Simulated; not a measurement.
# Ca2Mn2Bi4, r2SCAN: a self-consistent calculation at fixed positions

Program: an electronic-structure code (development build), plane waves with its own PAW datasets. The cell is strained, with displaced atoms. It was generated, and needn't be a real material.

## Input

Lengths are in Å, energies in eV and positions fractional. Keys for the starting density, mixing and convergence are left out.

```yaml
crystal:
  lattice:
    - [4.6954, -0.083505, 0.015127]
    - [-0.083505, 4.597286, -0.02328]
    - [0.037246, -0.057322, 11.133939]
  atoms:
    - { symbol: Ca, position: [0.963882, 0.530636, 0.715862] }
    - { symbol: Ca, position: [0.506717, 0.001832, 0.285245] }
    - { symbol: Mn, position: [0.997021, 0.971199, 0.00627], spin: 4.5 }
    - { symbol: Mn, position: [0.487469, 0.455941, 0.989701], spin: -4.5 }
    - { symbol: Bi, position: [0.008862, 0.014749, 0.499556] }
    - { symbol: Bi, position: [0.484939, 0.538107, 0.49028] }
    - { symbol: Bi, position: [0.997524, 0.51004, 0.163493] }
    - { symbol: Bi, position: [0.513097, 0.962575, 0.836996] }
kpoints:
  mp_grid: { grid: [4, 4, 2], shift: [0.5, 0.5, 0.5] }
magnetization:
  spin_polarized: true
  magnetic_field: 147.55
scf:
  occupations: { method: methfessel_paxton, width: 0.0802 }
hamiltonian:
  pseudopotentials: { kind: paw }
  xc: r2scan
basis:
  ecutwfc: 500
```

## Result

- Free energy: -61099.1449 eV per cell, -7637.3931 eV per atom (its zero depends on the PAW datasets)
- Energy extrapolated to zero smearing: -61099.1456 eV per cell
- Valence electrons: 110
- k-points at the start of the run: 16
- Spin: collinear
- Total spin moment of the cell: about 0.0 μB

Electrons near each atom are the smooth valence density's integral over a sphere (radii in Å: Ca 1.40, Mn 1.40, Bi 1.40). The spheres may overlap, only waves up to 11 Å⁻¹ are summed, and the values aren't ionic charges. The spin moments are the program's own, from other spheres that don't overlap.

| Atom | Electrons | Spin moment, μB |
|---|---|---|
| Ca 1 | 8.34 | 0.00 |
| Ca 2 | 8.36 | 0.00 |
| Mn 3 | 13.84 | 4.32 |
| Mn 4 | 13.83 | -4.36 |
| Bi 5 | 12.88 | 0.00 |
| Bi 6 | 12.89 | 0.01 |
| Bi 7 | 12.98 | -0.01 |
| Bi 8 | 13.00 | 0.01 |

Long-wave Fourier components of the smooth valence density, as its integral over the cell times exp(-iG·r), in electrons:

| h k l | d, Å | Re | Im |
|---|---|---|---|
| 0 0 1 | 11.133 | 11.2 | -0.56 |
| 0 0 2 | 5.567 | 24.7 | 2.34 |
| 1 0 0 | 4.693 | -0.09 | 0.66 |
| 0 1 0 | 4.595 | 0.40 | 5.12 |
| 1 0 1 | 4.334 | -1.81 | -4.46 |
| 1 0 -1 | 4.315 | 1.98 | 6.51 |
| 0 1 -1 | 4.263 | 2.32 | -5.17 |
| 0 1 1 | 4.232 | -2.70 | 2.56 |
| 0 0 3 | 3.711 | -7.51 | -0.94 |
| 1 0 2 | 3.599 | 0.41 | -29.6 |
| 1 0 -2 | 3.577 | 0.08 | 21.4 |
| 0 1 -2 | 3.561 | 1.29 | -20.4 |
| 0 1 2 | 3.526 | 0.07 | 16.2 |
| 1 -1 0 | 3.344 | 10.0 | -0.90 |

This state isn't known to be the ground state.
